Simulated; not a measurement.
# Al4, r2SCAN: a self-consistent calculation at fixed positions

Program: an electronic-structure code (development build), plane waves with its own PAW datasets. The cell is a known structure type with other elements put in, then strained and with its atoms displaced. It was generated, and needn't be a real material.

## Input

Lengths are in Å, energies in eV and positions fractional. Keys for the starting density, mixing and convergence are left out.

```yaml
crystal:
  lattice:
    - [-0.016246, 4.406817, 0.094069]
    - [4.125858, -0.016246, -0.091887]
    - [2.143832, 2.104146, -4.214623]
  atoms:
    - { symbol: Al, position: [0.997593, 0.010424, 0.996504] }
    - { symbol: Al, position: [0.474327, 0.489252, 0.992718] }
    - { symbol: Al, position: [0.23948, 0.764988, 0.501239] }
    - { symbol: Al, position: [0.729672, 0.273987, 0.513654] }
kpoints:
  mp_grid: { grid: [5, 5, 4], shift: [0.5, 0.0, 0.0] }
magnetization:
  spin_polarized: false
scf:
  occupations: { method: fermi_dirac, width: 0.0653 }
  lower_state_search: "off"
hamiltonian:
  pseudopotentials: { kind: paw }
  xc: r2scan
basis:
  ecutwfc: 500
```

## Result

- Free energy: -2161.0501 eV per cell, -540.2625 eV per atom (its zero depends on the PAW datasets)
- Energy extrapolated to zero smearing: -2161.0382 eV per cell
- Valence electrons: 12
- k-points at the start of the run: 51
- Spin: not polarised

Electrons near each atom are the smooth valence density's integral over a sphere (radii in Å: Al 1.40). The spheres may overlap, only waves up to 11 Å⁻¹ are summed, and the values aren't ionic charges.

| Atom | Electrons |
|---|---|
| Al 1 | 1.90 |
| Al 2 | 1.91 |
| Al 3 | 1.90 |
| Al 4 | 1.90 |

Long-wave Fourier components of the smooth valence density, as its integral over the cell times exp(-iG·r), in electrons:

| h k l | d, Å | Re | Im |
|---|---|---|---|
| 0 0 1 | 4.210 | 0.01 | 0.21 |
| 1 0 0 | 3.973 | -0.06 | -0.19 |
| 1 0 1 | 3.836 | 0.00 | -0.19 |
| 0 1 1 | 3.768 | 0.14 | -0.19 |
| 0 1 0 | 3.641 | -0.06 | -0.12 |
| 1 -1 0 | 3.019 | 0.03 | -0.14 |
| 1 1 1 | 3.000 | -0.02 | 0.20 |
| 1 -1 -1 | 2.527 | 0.41 | 0.06 |
| 1 1 2 | 2.446 | 0.15 | 0.00 |
| 1 1 0 | 2.441 | 0.13 | 0.00 |
| 1 -1 1 | 2.386 | -0.04 | -0.01 |
| 2 0 1 | 2.202 | -0.34 | -0.06 |
| 0 0 2 | 2.105 | -0.51 | 0.01 |
| 0 2 1 | 2.062 | -0.57 | 0.07 |

This state isn't known to be the ground state.
